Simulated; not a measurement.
# Lu2Cu2Si2, r2SCAN: a self-consistent calculation at fixed positions

Program: an electronic-structure code (development build), plane waves with its own PAW datasets. The cell is a known structure type with other elements put in, then strained and with its atoms displaced. It was generated, and needn't be a real material.

## Input

Lengths are in Å, energies in eV and positions fractional. Keys for the starting density, mixing and convergence are left out.

```yaml
crystal:
  lattice:
    - [2.120982, 3.669116, 0.003146]
    - [-2.126289, 3.672181, 0.001373]
    - [0.00307, 0.004517, 7.340264]
  atoms:
    - { symbol: Lu, position: [0.00445, 0.977644, 0.040105] }
    - { symbol: Lu, position: [0.997554, 0.005632, 0.501268] }
    - { symbol: Cu, position: [0.249091, 0.415224, 0.256297] }
    - { symbol: Cu, position: [0.644421, 0.68549, 0.750553] }
    - { symbol: Si, position: [0.39082, 0.282382, 0.739733] }
    - { symbol: Si, position: [0.718725, 0.575194, 0.249566] }
kpoints:
  mp_grid: { grid: [5, 5, 3], shift: [0.0, 0.5, 0.0] }
magnetization:
  spin_polarized: false
scf:
  occupations: { method: fermi_dirac }
  lower_state_search: "off"
hamiltonian:
  pseudopotentials: { kind: paw }
  xc: r2scan
basis:
  ecutwfc: 500
```

## Result

- Free energy: -44030.1846 eV per cell, -7338.3641 eV per atom (its zero depends on the PAW datasets)
- Energy extrapolated to zero smearing: -44030.1632 eV per cell
- Valence electrons: 96
- k-points at the start of the run: 38
- Spin: not polarised

Electrons near each atom are the smooth valence density's integral over a sphere (radii in Å: Lu 1.40, Cu 1.40, Si 1.40). The spheres may overlap, only waves up to 11 Å⁻¹ are summed, and the values aren't ionic charges.

| Atom | Electrons |
|---|---|
| Lu 1 | 22.86 |
| Lu 2 | 22.83 |
| Cu 3 | 19.06 |
| Cu 4 | 18.74 |
| Si 5 | 3.41 |
| Si 6 | 3.90 |

Long-wave Fourier components of the smooth valence density, as the integral over the cell of the density times exp(-iG·r), in electrons:

| h k l | d, Å | Re | Im |
|---|---|---|---|
| 0 0 1 | 7.340 | -1.59 | -5.56 |
| 0 1 0 | 3.679 | 16.1 | 7.56 |
| 1 0 0 | 3.674 | 26.7 | -2.91 |
| 1 1 0 | 3.671 | 20.9 | 1.30 |
| 0 0 2 | 3.670 | 0.61 | -8.45 |
| 0 1 -1 | 3.289 | 18.7 | -0.26 |
| 0 1 1 | 3.289 | -19.2 | 7.35 |
| 1 0 1 | 3.287 | -25.5 | -14.8 |
| 1 1 1 | 3.285 | 23.8 | -2.48 |
| 1 0 -1 | 3.284 | 24.4 | 14.7 |
| 1 1 -1 | 3.281 | -24.5 | 5.81 |
| 0 1 -2 | 2.598 | 45.4 | 4.71 |
| 1 0 2 | 2.598 | 38.8 | -5.34 |
| 0 1 2 | 2.598 | 48.2 | -12.6 |

This state isn't known to be the ground state.
